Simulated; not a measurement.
# B2Ru3Y, a composed functional: a self-consistent calculation at fixed positions

Program: an electronic-structure code (development build), plane waves with its own PAW datasets. The cell is a known structure type with other elements put in, at an estimated volume. It was generated, and needn't be a real material.

## Input

Lengths are in Å, energies in eV and positions fractional. Keys for the starting density, mixing and convergence are left out.

```yaml
crystal:
  lattice:
    - [2.757904, 4.77683, 0.0]
    - [-2.757904, 4.77683, 0.0]
    - [0.0, 0.0, 3.043936]
  atoms:
    - { symbol: B, position: [0.3333, 0.3334, 0.0] }
    - { symbol: B, position: [0.6666, 0.6667, 0.0] }
    - { symbol: Ru, position: [0.5, 0.5, 0.5] }
    - { symbol: Ru, position: [0.5, 0.0, 0.5] }
    - { symbol: Ru, position: [0.0, 0.5, 0.5] }
    - { symbol: "Y", position: [0.0, 0.0, 0.0] }
kpoints:
  mp_grid: { grid: [4, 4, 6], shift: [0.0, 0.0, 0.5] }
magnetization:
  spin_polarized: false
scf:
  occupations: { method: fermi_dirac, width: 0.1236 }
  lower_state_search: "off"
hamiltonian:
  pseudopotentials: { kind: paw }
  xc:
    exchange: { pbe: { weight: 1.0, kappa: 0.506, mu: 0.1468 } }
    correlation: { pbe: { weight: 1.0, beta: 0.0418 } }
basis:
  ecutwfc: 420
```

## Result

- Free energy: -21614.6151 eV per cell, -3602.4358 eV per atom (its zero depends on the PAW datasets)
- Energy extrapolated to zero smearing: -21614.4987 eV per cell
- Valence electrons: 65
- k-points at the start of the run: 21
- Spin: not polarised

Electrons near each atom are the smooth valence density's integral over a sphere (radii in Å: B 1.15, Ru 1.40, Y 1.40). The spheres may overlap, only waves up to 11 Å⁻¹ are summed, and the values aren't ionic charges.

| Atom | Electrons |
|---|---|
| B 1 | 3.11 |
| B 2 | 3.11 |
| Ru 3 | 15.47 |
| Ru 4 | 15.47 |
| Ru 5 | 15.47 |
| Y 6 | 8.96 |

Long-wave Fourier components of the smooth valence density, as its integral over the cell times exp(-iG·r), in electrons:

| h k l | d, Å | Re | Im |
|---|---|---|---|
| 1 1 0 | 4.777 | -7.27 | 0.00 |
| 0 1 0 | 4.777 | -7.27 | 0.00 |
| 1 0 0 | 4.777 | -7.27 | 0.00 |
| 0 0 1 | 3.044 | -21.2 | 0.00 |
| 1 2 0 | 2.758 | -1.96 | 0.00 |
| 2 1 0 | 2.758 | -1.96 | 0.00 |
| 1 -1 0 | 2.758 | -1.96 | 0.00 |
| 1 1 1 | 2.567 | 11.5 | 0.00 |
| 1 1 -1 | 2.567 | 11.5 | 0.00 |
| 0 1 1 | 2.567 | 11.5 | 0.00 |
| 0 1 -1 | 2.567 | 11.5 | 0.00 |
| 1 0 1 | 2.567 | 11.5 | 0.00 |
| 1 0 -1 | 2.567 | 11.5 | 0.00 |
| 2 2 0 | 2.388 | 25.4 | 0.00 |

This state isn't known to be the ground state.
